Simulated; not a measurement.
# PtCoF6, r2SCAN +U: a self-consistent calculation at fixed positions

Program: an electronic-structure code (development build), plane waves with its own PAW datasets. The cell is strained, with displaced atoms. It was generated, and needn't be a real material.

## Input

Lengths are in Å, energies in eV and positions fractional. Keys for the starting density, mixing and convergence are left out.

```yaml
crystal:
  lattice:
    - [4.962742, -0.002145, -0.041957]
    - [-2.483229, 4.31234, 0.011514]
    - [-0.03739, -2.884237, 4.575395]
  atoms:
    - { symbol: Pt, position: [0.00591, 0.04239, 0.012946] }
    - { symbol: Co, position: [0.459418, 0.938655, 0.53416] }
    - { symbol: F, position: [0.267111, 0.917662, 0.734979] }
    - { symbol: F, position: [0.894273, 0.132727, 0.754889] }
    - { symbol: F, position: [0.694088, 0.523931, 0.78279] }
    - { symbol: F, position: [0.750797, 0.119899, 0.270681] }
    - { symbol: F, position: [0.184651, 0.876036, 0.268827] }
    - { symbol: F, position: [0.320608, 0.44096, 0.218721] }
kpoints:
  mp_grid: { grid: [5, 5, 4], shift: [0.0, 0.0, 0.5] }
magnetization:
  spin_polarized: true
scf:
  occupations: { method: fermi_dirac }
hamiltonian:
  pseudopotentials: { kind: paw }
  xc: r2scan
  hubbard:
    projectors: all-electron-ortho-atomic
    sites: [{ species: Co, l: d, u_eff: 1.65 }]
basis:
  ecutwfc: 500
```

## Result

- Free energy: -22515.6639 eV per cell, -2814.4580 eV per atom (its zero depends on the PAW datasets)
- Energy extrapolated to zero smearing: -22515.6582 eV per cell
- Valence electrons: 77
- k-points at the start of the run: 50
- Spin: collinear
- Total spin moment of the cell: about 3.0 μB

Electrons near each atom are the smooth valence density's integral over a sphere (radii in Å: Pt 1.40, Co 1.39, F 0.96). The spheres may overlap, only waves up to 11 Å⁻¹ are summed, and the values aren't ionic charges. The spin moments are the program's own, from other spheres that don't overlap.

| Atom | Electrons | Spin moment, μB |
|---|---|---|
| Pt 1 | 18.80 | 0.03 |
| Co 2 | 18.96 | 2.08 |
| F 3 | 7.15 | 0.09 |
| F 4 | 6.85 | 0.03 |
| F 5 | 6.81 | 0.02 |
| F 6 | 6.73 | 0.03 |
| F 7 | 6.77 | 0.05 |
| F 8 | 7.25 | 0.04 |

Eigenvalues of the Hubbard occupation matrices (spin up; spin down):

- Co 2 3d: 0.90 0.98 0.99 0.99 1.00; 0.10 0.12 0.20 0.88 0.99

Long-wave Fourier components of the smooth valence density, as the integral over the cell of the density times exp(-iG·r), in electrons:

| h k l | d, Å | Re | Im |
|---|---|---|---|
| 0 0 1 | 4.569 | 0.33 | 1.98 |
| 1 -1 0 | 4.120 | -3.17 | 3.40 |
| 0 1 -1 | 4.118 | -1.02 | -11.1 |
| 1 0 0 | 4.082 | 1.53 | -5.49 |
| 1 0 -1 | 3.670 | 31.3 | 5.20 |
| 0 1 0 | 3.642 | 30.4 | -0.74 |
| 1 -1 1 | 3.624 | 33.9 | -0.49 |
| 1 -1 -1 | 2.697 | 17.1 | 2.89 |
| 0 1 -2 | 2.688 | 12.0 | 8.76 |
| 1 0 1 | 2.658 | 13.2 | 1.80 |
| 1 -2 1 | 2.488 | 7.57 | 0.00 |
| 1 1 -1 | 2.486 | -1.19 | 7.19 |
| 2 -1 0 | 2.481 | 9.67 | 5.96 |
| 1 0 -2 | 2.329 | 2.66 | -5.53 |

This state isn't known to be the ground state.
